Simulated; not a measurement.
# La7Te2Pd2, PBE: a self-consistent calculation at fixed positions

Program: an electronic-structure code (development build), plane waves with its own PAW datasets. The cell is a known structure type with other elements put in, at an estimated volume. It was generated, and needn't be a real material.

## Input

Lengths are in Å, energies in eV and positions fractional. Keys for the starting density, mixing and convergence are left out.

```yaml
crystal:
  lattice:
    - [-2.04561, 8.000006, 4.976067]
    - [4.091221, 0.0, 0.0]
    - [2.04561, 8.000006, -4.976067]
  atoms:
    - { symbol: La, position: [0.0008, 0.0008, 0.9992] }
    - { symbol: Te, position: [0.2673, 0.7673, 0.7327] }
    - { symbol: La, position: [0.9094, 0.2657, 0.378] }
    - { symbol: La, position: [0.622, 0.2657, 0.0906] }
    - { symbol: Pd, position: [0.696, 0.9325, 0.831] }
    - { symbol: Pd, position: [0.169, 0.9325, 0.304] }
    - { symbol: La, position: [0.3102, 0.6267, 0.0568] }
    - { symbol: La, position: [0.9432, 0.6267, 0.6898] }
    - { symbol: La, position: [0.2868, 0.4172, 0.4524] }
    - { symbol: La, position: [0.5476, 0.4172, 0.7132] }
    - { symbol: Te, position: [0.6611, 0.6611, 0.3389] }
kpoints:
  mp_grid: { grid: [2, 5, 2], shift: [0.5, 0.0, 0.5] }
magnetization:
  spin_polarized: false
scf:
  occupations: { method: fermi_dirac }
  lower_state_search: "off"
hamiltonian:
  pseudopotentials: { kind: paw }
  xc: pbe
basis:
  ecutwfc: 420
```

## Result

- Free energy: -71665.1936 eV per cell, -6515.0176 eV per atom (its zero depends on the PAW datasets)
- Energy extrapolated to zero smearing: -71664.9907 eV per cell
- Valence electrons: 145
- k-points at the start of the run: 8
- Spin: not polarised

Electrons near each atom are the smooth valence density's integral over a sphere (radii in Å: La 1.40, Te 1.40, Pd 1.40). The spheres may overlap, only waves up to 11 Å⁻¹ are summed, and the values aren't ionic charges.

| Atom | Electrons |
|---|---|
| La 1 | 8.21 |
| Te 2 | 14.26 |
| La 3 | 8.26 |
| La 4 | 8.26 |
| Pd 5 | 17.39 |
| Pd 6 | 17.39 |
| La 7 | 8.32 |
| La 8 | 8.32 |
| La 9 | 8.29 |
| La 10 | 8.29 |
| Te 11 | 14.27 |

Long-wave Fourier components of the smooth valence density, as its integral over the cell times exp(-iG·r), in electrons:

| h k l | d, Å | Re | Im |
|---|---|---|---|
| 0 0 1 | 8.451 | -2.01 | 1.26 |
| 1 0 0 | 8.451 | -2.01 | -1.26 |
| 1 0 1 | 8.000 | -12.8 | 0.00 |
| 1 0 -1 | 4.976 | 2.00 | 14.9 |
| 1 0 2 | 4.701 | -9.13 | 2.68 |
| 2 0 1 | 4.701 | -9.13 | -2.68 |
| 0 0 2 | 4.225 | -26.7 | 22.3 |
| 2 0 0 | 4.225 | -26.7 | -22.3 |
| 2 0 2 | 4.000 | 31.9 | 0.00 |
| 0 1 1 | 3.964 | 4.18 | 0.00 |
| 1 -1 0 | 3.964 | 4.18 | 0.00 |
| 0 1 0 | 3.784 | 7.07 | 23.2 |
| 1 -1 -1 | 3.784 | 7.07 | 23.2 |
| 0 1 2 | 3.421 | -17.3 | -6.72 |

This state isn't known to be the ground state.
